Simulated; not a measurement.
# Dy2Sb4Hg2, PBE: a self-consistent calculation at fixed positions

Program: an electronic-structure code (development build), plane waves with its own PAW datasets. The cell is a known structure type with other elements put in, at an estimated volume. It was generated, and needn't be a real material.

## Input

Lengths are in Å, energies in eV and positions fractional. Keys for the starting density, mixing and convergence are left out.

```yaml
crystal:
  lattice:
    - [4.34521409, 0.0, 0.0]
    - [0.0, 4.34521409, 0.0]
    - [0.0, 0.0, 10.64962528]
  atoms:
    - { symbol: Dy, position: [0.25, 0.25, 0.2651], spin: 5.0 }
    - { symbol: Dy, position: [0.75, 0.75, 0.7349], spin: -5.0 }
    - { symbol: Sb, position: [0.25, 0.25, 0.8148] }
    - { symbol: Sb, position: [0.75, 0.75, 0.1852] }
    - { symbol: Hg, position: [0.75, 0.25, 0.0] }
    - { symbol: Hg, position: [0.25, 0.75, 0.0] }
    - { symbol: Sb, position: [0.75, 0.25, 0.5] }
    - { symbol: Sb, position: [0.25, 0.75, 0.5] }
kpoints:
  mp_grid: { grid: [4, 4, 2], shift: [0.0, 0.0, 0.0] }
magnetization:
  spin_polarized: true
scf:
  occupations: { method: fermi_dirac, width: 0.0258 }
hamiltonian:
  pseudopotentials: { kind: paw }
  xc: pbe
basis:
  ecutwfc: 420
```

## Result

- Free energy: -74779.1196 eV per cell, -9347.3899 eV per atom (its zero depends on the PAW datasets)
- Energy extrapolated to zero smearing: -74779.1057 eV per cell
- Valence electrons: 140
- k-points at the start of the run: 20 (the crystal's symmetry wasn't imposed)
- Spin: collinear
- Total spin moment of the cell: about 0.0 μB

Electrons near each atom are the smooth valence density's integral over a sphere (radii in Å: Dy 1.40, Sb 1.40, Hg 1.40). The spheres may overlap, only waves up to 11 Å⁻¹ are summed, and the values aren't ionic charges. The spin moments are the program's own, from other spheres that don't overlap.

| Atom | Electrons | Spin moment, μB |
|---|---|---|
| Dy 1 | 17.83 | 4.51 |
| Dy 2 | 17.83 | -4.51 |
| Sb 3 | 13.20 | 0.01 |
| Sb 4 | 13.20 | -0.01 |
| Hg 5 | 18.69 | 0.00 |
| Hg 6 | 18.69 | 0.00 |
| Sb 7 | 13.12 | 0.00 |
| Sb 8 | 13.12 | 0.00 |

Long-wave Fourier components of the smooth valence density, as its integral over the cell times exp(-iG·r), in electrons:

| h k l | d, Å | Re | Im |
|---|---|---|---|
| 0 0 1 | 10.650 | 17.4 | 0.00 |
| 0 0 2 | 5.325 | 8.77 | 0.00 |
| 0 1 1 | 4.023 | -9.79 | 0.00 |
| 0 1 -1 | 4.023 | 9.79 | 0.00 |
| 1 0 1 | 4.023 | -9.79 | 0.00 |
| 1 0 -1 | 4.023 | 9.79 | 0.00 |
| 0 0 3 | 3.550 | -2.87 | 0.00 |
| 0 1 2 | 3.367 | 19.3 | 0.00 |
| 0 1 -2 | 3.367 | -19.3 | 0.00 |
| 1 0 2 | 3.367 | 19.3 | 0.00 |
| 1 0 -2 | 3.367 | -19.3 | 0.00 |
| 1 1 1 | 2.952 | 2.58 | 0.00 |
| 1 1 -1 | 2.952 | 2.58 | 0.00 |
| 1 -1 1 | 2.952 | -2.58 | 0.00 |

This state isn't known to be the ground state. An open f shell has many self-consistent states, and a run often ends in a higher one.
